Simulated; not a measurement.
# Mg6Ce2, PBE: a self-consistent calculation at fixed positions

Program: an electronic-structure code (development build), plane waves with its own PAW datasets. The cell is strained, with displaced atoms. It was generated, and needn't be a real material.

## Input

Lengths are in Å, energies in eV and positions fractional. Keys for the starting density, mixing and convergence are left out.

```yaml
crystal:
  lattice:
    - [-3.882861, 7.436912, 3.645221]
    - [3.82094, -0.114811, 3.812922]
    - [3.73753, 3.661491, -0.031401]
  atoms:
    - { symbol: Mg, position: [0.130623, 0.412679, 0.183351] }
    - { symbol: Mg, position: [0.62795, 0.897189, 0.23391] }
    - { symbol: Mg, position: [0.38286, 0.141646, 0.734203] }
    - { symbol: Mg, position: [0.862855, 0.603438, 0.783897] }
    - { symbol: Mg, position: [0.250892, 0.758099, 0.522007] }
    - { symbol: Mg, position: [0.749598, 0.243513, 0.513784] }
    - { symbol: Ce, position: [0.021021, 0.009055, 0.970358] }
    - { symbol: Ce, position: [0.516363, 0.536639, 0.987948] }
kpoints:
  mp_grid: { grid: [2, 4, 4], shift: [0.5, 0.5, 0.0] }
magnetization:
  spin_polarized: false
scf:
  occupations: { method: fermi_dirac }
  lower_state_search: "off"
hamiltonian:
  pseudopotentials: { kind: paw }
  xc: pbe
basis:
  ecutwfc: 420
```

## Result

- Free energy: -24693.8842 eV per cell, -3086.7355 eV per atom (its zero depends on the PAW datasets)
- Energy extrapolated to zero smearing: -24693.5739 eV per cell
- Valence electrons: 84
- k-points at the start of the run: 16
- Spin: not polarised

Electrons near each atom are the smooth valence density's integral over a sphere (radii in Å: Mg 1.40, Ce 1.40). The spheres may overlap, only waves up to 11 Å⁻¹ are summed, and the values aren't ionic charges.

| Atom | Electrons |
|---|---|
| Mg 1 | 8.92 |
| Mg 2 | 8.92 |
| Mg 3 | 8.92 |
| Mg 4 | 8.91 |
| Mg 5 | 8.82 |
| Mg 6 | 8.82 |
| Ce 7 | 9.34 |
| Ce 8 | 9.36 |

Long-wave Fourier components of the smooth valence density, as its integral over the cell times exp(-iG·r), in electrons:

| h k l | d, Å | Re | Im |
|---|---|---|---|
| 1 0 0 | 8.655 | -1.09 | 0.41 |
| 0 1 0 | 4.627 | -0.90 | 0.58 |
| 0 1 1 | 4.531 | -2.78 | 1.38 |
| 1 0 1 | 4.493 | 3.74 | 0.30 |
| 1 -1 0 | 4.458 | -4.41 | 0.12 |
| 0 0 1 | 4.329 | 3.14 | 4.28 |
| 2 0 0 | 4.327 | -3.67 | -3.48 |
| 1 1 1 | 4.279 | -3.30 | -0.01 |
| 1 -1 -1 | 3.793 | -3.13 | 1.17 |
| 1 1 0 | 3.785 | -2.90 | -0.48 |
| 2 0 1 | 3.716 | -2.93 | -5.77 |
| 2 -1 0 | 3.522 | -1.04 | -0.97 |
| 1 0 -1 | 3.452 | 2.83 | -0.53 |
| 2 1 1 | 3.386 | 1.44 | 2.94 |

This state isn't known to be the ground state.
